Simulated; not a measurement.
# Cs4O8Na2P2, r2SCAN: a self-consistent calculation at fixed positions

Program: an electronic-structure code (development build), plane waves with its own PAW datasets. The cell is disordered. It was generated, and needn't be a real material.

## Input

Lengths are in Å, energies in eV and positions fractional. Keys for the starting density, mixing and convergence are left out.

```yaml
crystal:
  lattice:
    - [7.838788, -0.473099, -0.32163]
    - [-0.360482, 6.606792, 0.640382]
    - [-0.027792, -0.144627, 6.710915]
  atoms:
    - { symbol: Cs, position: [0.127366, 0.661711, 0.411916] }
    - { symbol: Cs, position: [0.911691, 0.304052, 0.88806] }
    - { symbol: O, position: [0.067502, 0.954599, 0.697694] }
    - { symbol: O, position: [0.909026, 0.935941, 0.133894] }
    - { symbol: Cs, position: [0.488363, 0.855783, 0.052124] }
    - { symbol: Cs, position: [0.72049, 0.867333, 0.56491] }
    - { symbol: Na, position: [0.490848, 0.286102, 0.741359] }
    - { symbol: Na, position: [0.312655, 0.356112, 0.100423] }
    - { symbol: O, position: [0.362226, 0.375549, 0.440333] }
    - { symbol: O, position: [0.875409, 0.710611, 0.96747] }
    - { symbol: O, position: [0.79729, 0.465658, 0.504722] }
    - { symbol: O, position: [0.614038, 0.449194, 0.120963] }
    - { symbol: O, position: [0.578401, 0.481581, 0.445788] }
    - { symbol: O, position: [0.796629, 0.689506, 0.211509] }
    - { symbol: P, position: [0.557336, 0.213331, 0.324219] }
    - { symbol: P, position: [0.136667, 0.713537, 0.865966] }
kpoints:
  mp_grid: { grid: [3, 3, 3], shift: [0.0, 0.0, 0.5] }
magnetization:
  spin_polarized: false
scf:
  occupations: { method: fermi_dirac }
  lower_state_search: "off"
hamiltonian:
  pseudopotentials: { kind: paw }
  xc: r2scan
basis:
  ecutwfc: 500
```

## Result

- Free energy: -31767.5057 eV per cell, -1985.4691 eV per atom (its zero depends on the PAW datasets)
- Energy extrapolated to zero smearing: -31767.3229 eV per cell
- Valence electrons: 112
- k-points at the start of the run: 14
- Spin: not polarised

Electrons near each atom are the smooth valence density's integral over a sphere (radii in Å: Cs 1.40, O 0.95, Na 1.40, P 1.39). The spheres may overlap, only waves up to 11 Å⁻¹ are summed, and the values aren't ionic charges.

| Atom | Electrons |
|---|---|
| Cs 1 | 6.73 |
| Cs 2 | 6.73 |
| O 3 | 5.45 |
| O 4 | 5.35 |
| Cs 5 | 6.74 |
| Cs 6 | 6.73 |
| Na 7 | 8.27 |
| Na 8 | 8.36 |
| O 9 | 5.52 |
| O 10 | 5.37 |
| O 11 | 5.44 |
| O 12 | 5.46 |
| O 13 | 5.49 |
| O 14 | 5.31 |
| P 15 | 4.36 |
| P 16 | 4.30 |

Long-wave Fourier components of the smooth valence density, as its integral over the cell times exp(-iG·r), in electrons:

| h k l | d, Å | Re | Im |
|---|---|---|---|
| 1 0 0 | 7.800 | -5.28 | 13.5 |
| 0 0 1 | 6.689 | 2.98 | -6.86 |
| 0 1 0 | 6.585 | -17.5 | 2.48 |
| 1 -1 0 | 5.344 | 20.5 | -21.3 |
| 1 0 -1 | 5.169 | 2.66 | -8.92 |
| 1 0 1 | 4.992 | 8.17 | 6.46 |
| 0 1 1 | 4.867 | 11.9 | 12.7 |
| 1 1 0 | 4.769 | 2.51 | 20.2 |
| 0 1 -1 | 4.535 | 0.92 | -7.00 |
| 1 -1 -1 | 4.351 | -1.10 | 14.6 |
| 1 -1 1 | 4.019 | 3.64 | -3.51 |
| 1 1 1 | 3.938 | -2.61 | 3.47 |
| 2 0 0 | 3.900 | 5.38 | 7.31 |
| 1 1 -1 | 3.830 | -9.29 | -7.04 |

This state isn't known to be the ground state.
